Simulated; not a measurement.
# Cs2O2Zn2Te6, a composed functional: a self-consistent calculation at fixed positions

Program: an electronic-structure code (development build), plane waves with its own PAW datasets. The cell is a known structure type with other elements put in, at an estimated volume. It was generated, and needn't be a real material.

## Input

Lengths are in Å, energies in eV and positions fractional. Keys for the starting density, mixing and convergence are left out.

```yaml
crystal:
  lattice:
    - [4.366631, 0.0, 0.0]
    - [2.183316, -8.095522, 0.0]
    - [0.0, 0.0, -11.602657]
  atoms:
    - { symbol: Cs, position: [0.74268, 0.51464, 0.75] }
    - { symbol: Cs, position: [0.25732, 0.48536, 0.25] }
    - { symbol: O, position: [0.0, 0.0, 0.0] }
    - { symbol: O, position: [0.0, 0.0, 0.5] }
    - { symbol: Zn, position: [0.45997, 0.08006, 0.75] }
    - { symbol: Zn, position: [0.54003, 0.91994, 0.25] }
    - { symbol: Te, position: [0.37414, 0.25172, 0.9369] }
    - { symbol: Te, position: [0.62586, 0.74828, 0.4369] }
    - { symbol: Te, position: [0.62586, 0.74828, 0.0631] }
    - { symbol: Te, position: [0.37414, 0.25172, 0.5631] }
    - { symbol: Te, position: [0.0589, 0.8822, 0.75] }
    - { symbol: Te, position: [0.9411, 0.1178, 0.25] }
kpoints:
  mp_grid: { grid: [4, 3, 2], shift: [0.0, 0.5, 0.0] }
magnetization:
  spin_polarized: false
scf:
  occupations: { method: fermi_dirac }
  lower_state_search: "off"
hamiltonian:
  pseudopotentials: { kind: paw }
  xc: { exchange: r2scan, correlation: pbesol }
basis:
  ecutwfc: 500
```

## Result

- Free energy: -61211.7530 eV per cell, -5100.9794 eV per atom (its zero depends on the PAW datasets)
- Energy extrapolated to zero smearing: -61211.5381 eV per cell
- Valence electrons: 150
- k-points at the start of the run: 14
- Spin: not polarised

Electrons near each atom are the smooth valence density's integral over a sphere (radii in Å: Cs 1.40, O 0.95, Zn 1.40, Te 1.40). The spheres may overlap, only waves up to 11 Å⁻¹ are summed, and the values aren't ionic charges.

| Atom | Electrons |
|---|---|
| Cs 1 | 6.70 |
| Cs 2 | 6.70 |
| O 3 | 5.22 |
| O 4 | 5.22 |
| Zn 5 | 11.27 |
| Zn 6 | 11.27 |
| Te 7 | 13.95 |
| Te 8 | 13.95 |
| Te 9 | 13.95 |
| Te 10 | 13.95 |
| Te 11 | 13.96 |
| Te 12 | 13.96 |

Long-wave Fourier components of the smooth valence density, as its integral over the cell times exp(-iG·r), in electrons:

| h k l | d, Å | Re | Im |
|---|---|---|---|
| 0 1 0 | 8.095 | 37.6 | 0.00 |
| 0 1 1 | 6.639 | 12.1 | 0.00 |
| 0 1 -1 | 6.639 | -12.1 | 0.00 |
| 0 0 2 | 5.801 | -11.8 | 0.00 |
| 0 1 2 | 4.715 | -15.0 | 0.00 |
| 0 1 -2 | 4.715 | -15.0 | 0.00 |
| 1 0 0 | 4.216 | -20.3 | 0.00 |
| 1 1 0 | 4.216 | -20.3 | 0.00 |
| 0 2 0 | 4.048 | -14.6 | 0.00 |
| 1 0 1 | 3.962 | 16.5 | 0.00 |
| 1 0 -1 | 3.962 | -16.5 | 0.00 |
| 1 1 1 | 3.962 | -16.5 | 0.00 |
| 1 1 -1 | 3.962 | 16.5 | 0.00 |
| 0 2 1 | 3.822 | -5.03 | 0.00 |

This state isn't known to be the ground state.
